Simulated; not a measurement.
# Be2Li2As2Cd4Ce4, BLYP: a self-consistent calculation at fixed positions

Program: an electronic-structure code (development build), plane waves with its own PAW datasets. The cell is a stack of two films. It was generated, and needn't be a real material.

## Input

Lengths are in Å, energies in eV and positions fractional. Keys for the starting density, mixing and convergence are left out.

```yaml
crystal:
  lattice:
    - [3.791486, 0.07849, -0.080193]
    - [0.07849, 3.824638, -0.017196]
    - [-0.484737, -0.103946, 23.013807]
  atoms:
    - { symbol: Be, position: [0.393105, 0.037912, 0.129191] }
    - { symbol: Be, position: [0.842808, 0.540087, 0.130257] }
    - { symbol: Li, position: [0.871164, 0.05896, 0.071017] }
    - { symbol: Li, position: [0.353313, 0.526764, 0.186743] }
    - { symbol: As, position: [0.842799, 0.064139, 0.188564] }
    - { symbol: As, position: [0.344887, 0.552874, 0.067719] }
    - { symbol: Cd, position: [0.412532, 0.293689, 0.323973] }
    - { symbol: Cd, position: [0.414399, 0.318329, 0.502243] }
    - { symbol: Cd, position: [0.456657, 0.334538, 0.675807] }
    - { symbol: Cd, position: [0.433842, 0.325161, 0.855029] }
    - { symbol: Ce, position: [0.945063, 0.790427, 0.412826] }
    - { symbol: Ce, position: [0.986956, 0.852267, 0.591699] }
    - { symbol: Ce, position: [0.932609, 0.814349, 0.76149] }
    - { symbol: Ce, position: [0.902542, 0.806633, 0.951326] }
kpoints:
  mp_grid: { grid: [5, 5, 1], shift: [0.5, 0.5, 0.0] }
magnetization:
  spin_polarized: false
scf:
  occupations: { method: fermi_dirac }
  lower_state_search: "off"
hamiltonian:
  pseudopotentials: { kind: paw }
  xc: blyp
basis:
  ecutwfc: 420
```

## Result

- Free energy: -69790.4806 eV per cell, -4985.0343 eV per atom (its zero depends on the PAW datasets)
- Energy extrapolated to zero smearing: -69789.8222 eV per cell
- Valence electrons: 168
- k-points at the start of the run: 13
- Spin: not polarised

Electrons near each atom are the smooth valence density's integral over a sphere (radii in Å: Be 1.31, Li 1.40, As 1.40, Cd 1.40, Ce 1.40). The spheres may overlap, only waves up to 11 Å⁻¹ are summed, and the values aren't ionic charges.

| Atom | Electrons |
|---|---|
| Be 1 | 2.19 |
| Be 2 | 2.13 |
| Li 3 | 3.13 |
| Li 4 | 3.03 |
| As 5 | 14.33 |
| As 6 | 14.31 |
| Cd 7 | 18.71 |
| Cd 8 | 18.83 |
| Cd 9 | 18.88 |
| Cd 10 | 18.79 |
| Ce 11 | 9.32 |
| Ce 12 | 9.33 |
| Ce 13 | 9.31 |
| Ce 14 | 9.33 |

Long-wave Fourier components of the smooth valence density, as its integral over the cell times exp(-iG·r), in electrons:

| h k l | d, Å | Re | Im |
|---|---|---|---|
| 0 0 1 | 22.998 | -7.69 | 4.74 |
| 0 0 2 | 11.499 | -2.14 | -3.03 |
| 0 0 3 | 7.666 | -5.88 | -5.13 |
| 0 0 4 | 5.750 | -12.4 | -2.52 |
| 0 0 5 | 4.600 | -21.8 | -6.72 |
| 0 0 6 | 3.833 | 33.4 | -17.9 |
| 0 1 0 | 3.822 | -15.8 | -34.3 |
| 1 0 0 | 3.787 | -32.4 | -17.3 |
| 0 1 -1 | 3.775 | 0.34 | 24.8 |
| 0 1 1 | 3.766 | 0.23 | 7.12 |
| 1 0 -1 | 3.762 | 6.30 | 14.6 |
| 1 0 1 | 3.711 | 12.3 | -1.19 |
| 1 0 -2 | 3.642 | -1.26 | -0.44 |
| 0 1 -2 | 3.635 | -16.4 | 18.0 |

This state isn't known to be the ground state.
